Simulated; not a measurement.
# F6W2, BLYP +U: a self-consistent calculation at fixed positions

Program: an electronic-structure code (development build), plane waves with its own PAW datasets. The cell is a known structure type with other elements put in, then strained and with its atoms displaced. It was generated, and needn't be a real material.

## Input

Lengths are in Å, energies in eV and positions fractional. Keys for the starting density, mixing and convergence are left out.

```yaml
crystal:
  lattice:
    - [5.331145, -0.014908, 0.031497]
    - [-2.678483, 4.689967, 0.005522]
    - [-2.643517, 1.588843, 4.486032]
  atoms:
    - { symbol: F, position: [0.769308, 0.739225, 0.74082] }
    - { symbol: F, position: [0.233513, 0.304566, 0.731645] }
    - { symbol: F, position: [0.673582, 0.146214, 0.762509] }
    - { symbol: F, position: [0.206602, 0.255019, 0.242715] }
    - { symbol: F, position: [0.742994, 0.701679, 0.23147] }
    - { symbol: F, position: [0.299987, 0.833832, 0.235379] }
    - { symbol: W, position: [0.97154, 0.016589, 0.996647] }
    - { symbol: W, position: [0.497589, 0.524214, 0.518755] }
kpoints:
  mp_grid: { grid: [4, 4, 4], shift: [0.0, 0.0, 0.0] }
magnetization:
  spin_polarized: false
scf:
  occupations: { method: fermi_dirac }
  lower_state_search: "off"
hamiltonian:
  pseudopotentials: { kind: paw }
  xc: blyp
  hubbard:
    projectors: all-electron-ortho-atomic
    sites: [{ species: W, l: d, u_eff: 3.92 }]
basis:
  ecutwfc: 420
```

## Result

- Free energy: -25669.6130 eV per cell, -3208.7016 eV per atom (its zero depends on the PAW datasets)
- Energy extrapolated to zero smearing: -25669.5905 eV per cell
- Valence electrons: 70
- k-points at the start of the run: 36
- Spin: not polarised

Electrons near each atom are the smooth valence density's integral over a sphere (radii in Å: F 0.96, W 1.40). The spheres may overlap, only waves up to 11 Å⁻¹ are summed, and the values aren't ionic charges.

| Atom | Electrons |
|---|---|
| F 1 | 6.97 |
| F 2 | 6.92 |
| F 3 | 6.94 |
| F 4 | 6.85 |
| F 5 | 6.90 |
| F 6 | 6.83 |
| W 7 | 13.95 |
| W 8 | 13.71 |

Eigenvalues of the Hubbard occupation matrices (for one spin):

- W 7 5d: 0.22 0.24 0.27 0.40 0.97
- W 8 5d: 0.17 0.18 0.23 0.78 0.94

Long-wave Fourier components of the smooth valence density, as its integral over the cell times exp(-iG·r), in electrons:

| h k l | d, Å | Re | Im |
|---|---|---|---|
| 0 0 1 | 4.494 | 0.95 | 1.31 |
| 0 1 0 | 4.411 | 2.27 | 1.00 |
| 1 0 0 | 4.392 | -2.25 | 1.34 |
| 1 -1 -1 | 4.383 | 2.48 | -0.36 |
| 0 1 1 | 3.862 | 27.9 | -2.23 |
| 1 -1 0 | 3.835 | 28.8 | 5.54 |
| 1 0 -1 | 3.786 | 28.2 | 4.16 |
| 1 0 1 | 2.743 | 3.50 | 0.44 |
| 0 1 -1 | 2.724 | 5.68 | -0.51 |
| 1 -1 -2 | 2.720 | 3.09 | 6.05 |
| 1 -2 -1 | 2.700 | 2.20 | 5.54 |
| 1 1 0 | 2.687 | -1.38 | -1.12 |
| 2 -1 -1 | 2.665 | 1.86 | 4.01 |
| 0 1 2 | 2.346 | -0.12 | 2.21 |

This state isn't known to be the ground state.
